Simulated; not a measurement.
# Ti2Rb4Cl11Cu, a composed functional: a self-consistent calculation at fixed positions

Program: an electronic-structure code (development build), plane waves with its own PAW datasets. The cell is a crystal's, with a point defect. It was generated, and needn't be a real material.

## Input

Lengths are in Å, energies in eV and positions fractional. Keys for the starting density, mixing and convergence are left out.

```yaml
crystal:
  lattice:
    - [-5.080286, 0.024281, 5.094952]
    - [5.068829, -0.009244, 5.083495]
    - [-0.033526, 10.131562, 0.015037]
  atoms:
    - { symbol: Ti, position: [0.986455, 0.996145, 0.997772] }
    - { symbol: Ti, position: [0.515233, 0.517336, 0.506158] }
    - { symbol: Rb, position: [0.000472, 0.493286, 0.25159] }
    - { symbol: Rb, position: [0.496423, 0.994992, 0.743301] }
    - { symbol: Rb, position: [0.993073, 0.537405, 0.749619] }
    - { symbol: Rb, position: [0.489704, 0.00772, 0.251876] }
    - { symbol: Cl, position: [0.273173, 0.713916, 0.481388] }
    - { symbol: Cl, position: [0.777334, 0.197924, 0.982964] }
    - { symbol: Cl, position: [0.994841, 0.0025, 0.231925] }
    - { symbol: Cu, position: [0.473907, 0.507953, 0.731003] }
    - { symbol: Cl, position: [0.226334, 0.755036, 0.013903] }
    - { symbol: Cl, position: [0.728593, 0.264332, 0.505862] }
    - { symbol: Cl, position: [0.99358, 0.000912, 0.774202] }
    - { symbol: Cl, position: [0.491563, 0.476061, 0.278275] }
    - { symbol: Cl, position: [0.239577, 0.221147, 0.008495] }
    - { symbol: Cl, position: [0.752621, 0.732835, 0.501935] }
    - { symbol: Cl, position: [0.279931, 0.257599, 0.505186] }
    - { symbol: Cl, position: [0.790566, 0.754707, 0.002661] }
kpoints:
  mp_grid: { grid: [3, 3, 2], shift: [0.0, 0.5, 0.0] }
magnetization:
  spin_polarized: false
scf:
  occupations: { method: cold, width: 0.0212 }
  lower_state_search: "off"
hamiltonian:
  pseudopotentials: { kind: paw }
  xc: { exchange: r2scan, correlation: pbesol }
basis:
  ecutwfc: 500
```

## Result

- Free energy: -36774.8653 eV per cell, -2043.0481 eV per atom (its zero depends on the PAW datasets)
- Energy extrapolated to zero smearing: -36774.8653 eV per cell
- Valence electrons: 156
- k-points at the start of the run: 10
- Spin: not polarised

Electrons near each atom are the smooth valence density's integral over a sphere (radii in Å: Ti 1.40, Rb 1.40, Cl 1.28, Cu 1.40). The spheres may overlap, only waves up to 11 Å⁻¹ are summed, and the values aren't ionic charges.

| Atom | Electrons |
|---|---|
| Ti 1 | 11.30 |
| Ti 2 | 11.05 |
| Rb 3 | 7.45 |
| Rb 4 | 7.45 |
| Rb 5 | 7.46 |
| Rb 6 | 7.45 |
| Cl 7 | 6.30 |
| Cl 8 | 6.37 |
| Cl 9 | 6.27 |
| Cu 10 | 18.29 |
| Cl 11 | 6.26 |
| Cl 12 | 6.26 |
| Cl 13 | 6.30 |
| Cl 14 | 6.30 |
| Cl 15 | 6.25 |
| Cl 16 | 6.27 |
| Cl 17 | 6.24 |
| Cl 18 | 6.31 |

Long-wave Fourier components of the smooth valence density, as its integral over the cell times exp(-iG·r), in electrons:

| h k l | d, Å | Re | Im |
|---|---|---|---|
| 0 0 1 | 10.131 | -2.29 | 11.7 |
| 1 0 0 | 7.195 | -10.3 | -1.55 |
| 0 1 0 | 7.179 | -10.8 | 2.74 |
| 1 0 1 | 5.885 | 31.1 | -11.7 |
| 0 1 -1 | 5.865 | 33.0 | 11.5 |
| 0 1 1 | 5.850 | 28.1 | -11.5 |
| 1 0 -1 | 5.848 | 31.7 | 11.5 |
| 1 1 0 | 5.089 | 27.0 | 6.16 |
| 1 -1 0 | 5.074 | 27.9 | 1.23 |
| 0 0 2 | 5.066 | 4.63 | -2.87 |
| 1 1 1 | 4.553 | -2.99 | 14.5 |
| 1 -1 1 | 4.549 | -3.93 | 12.6 |
| 1 1 -1 | 4.542 | 1.15 | -9.05 |
| 1 -1 -1 | 4.525 | 1.90 | -11.3 |

This state isn't known to be the ground state.
